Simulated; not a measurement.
# Cr2F6K2, PBE +U: a self-consistent calculation at fixed positions

Program: an electronic-structure code (development build), plane waves with its own PAW datasets. The cell is a known structure type with other elements put in, at an estimated volume. It was generated, and needn't be a real material.

## Input

Lengths are in Å, energies in eV and positions fractional. Keys for the starting density, mixing and convergence are left out.

```yaml
crystal:
  lattice:
    - [0.0, 4.28945889, 4.28945889]
    - [4.28945889, 0.0, 4.28945889]
    - [4.28945889, 4.28945889, 0.0]
  atoms:
    - { symbol: Cr, position: [0.0, 0.0, 0.0], spin: 4.0 }
    - { symbol: Cr, position: [0.5, 0.5, 0.5], spin: 4.0 }
    - { symbol: F, position: [0.75, 0.25, 0.25] }
    - { symbol: F, position: [0.25, 0.75, 0.75] }
    - { symbol: F, position: [0.25, 0.75, 0.25] }
    - { symbol: F, position: [0.75, 0.25, 0.75] }
    - { symbol: F, position: [0.25, 0.25, 0.75] }
    - { symbol: F, position: [0.75, 0.75, 0.25] }
    - { symbol: K, position: [0.25, 0.25, 0.25] }
    - { symbol: K, position: [0.75, 0.75, 0.75] }
kpoints:
  mp_grid: { grid: [4, 4, 4], shift: [0.0, 0.0, 0.0] }
magnetization:
  spin_polarized: true
scf:
  occupations: { method: fermi_dirac, width: 0.0121 }
hamiltonian:
  pseudopotentials: { kind: paw }
  xc: pbe
  hubbard:
    projectors: all-electron-ortho-atomic
    sites: [{ species: Cr, l: d, u_eff: 3.45 }]
basis:
  ecutwfc: 420
```

## Result

- Free energy: -14686.9930 eV per cell, -1468.6993 eV per atom (its zero depends on the PAW datasets)
- Energy extrapolated to zero smearing: -14686.9930 eV per cell
- Valence electrons: 88
- k-points at the start of the run: 36 (the crystal's symmetry wasn't imposed)
- Spin: collinear
- Total spin moment of the cell: about 8.0 μB

Electrons near each atom are the smooth valence density's integral over a sphere (radii in Å: Cr 1.40, F 0.96, K 1.40). The spheres may overlap, only waves up to 11 Å⁻¹ are summed, and the values aren't ionic charges. The spin moments are the program's own, from other spheres that don't overlap.

| Atom | Electrons | Spin moment, μB |
|---|---|---|
| Cr 1 | 13.01 | 3.29 |
| Cr 2 | 13.01 | 3.29 |
| F 3 | 6.71 | 0.02 |
| F 4 | 6.71 | 0.02 |
| F 5 | 6.71 | 0.01 |
| F 6 | 6.71 | 0.01 |
| F 7 | 6.71 | 0.01 |
| F 8 | 6.71 | 0.01 |
| K 9 | 7.80 | 0.00 |
| K 10 | 7.80 | 0.00 |

Long-wave Fourier components of the smooth valence density, as its integral over the cell times exp(-iG·r), in electrons:

| h k l | d, Å | Re | Im |
|---|---|---|---|
| 0 1 1 | 4.290 | 21.8 | 0.00 |
| 1 0 1 | 4.290 | 21.8 | 0.00 |
| 1 1 0 | 4.290 | 21.8 | 0.00 |
| 1 2 1 | 3.033 | 17.8 | 0.00 |
| 2 1 1 | 3.033 | 17.9 | 0.00 |
| 0 1 -1 | 3.033 | 17.9 | 0.00 |
| 1 0 -1 | 3.033 | 17.8 | 0.00 |
| 1 1 2 | 3.033 | 17.8 | 0.00 |
| 1 -1 0 | 3.033 | 17.8 | 0.00 |
| 1 0 2 | 2.587 | 0.10 | 0.00 |
| 1 -1 1 | 2.587 | 0.10 | 0.00 |
| 2 0 1 | 2.587 | 0.10 | 0.00 |
| 2 1 2 | 2.587 | 0.10 | 0.00 |
| 1 1 -1 | 2.587 | -0.10 | 0.00 |

This state isn't known to be the ground state.
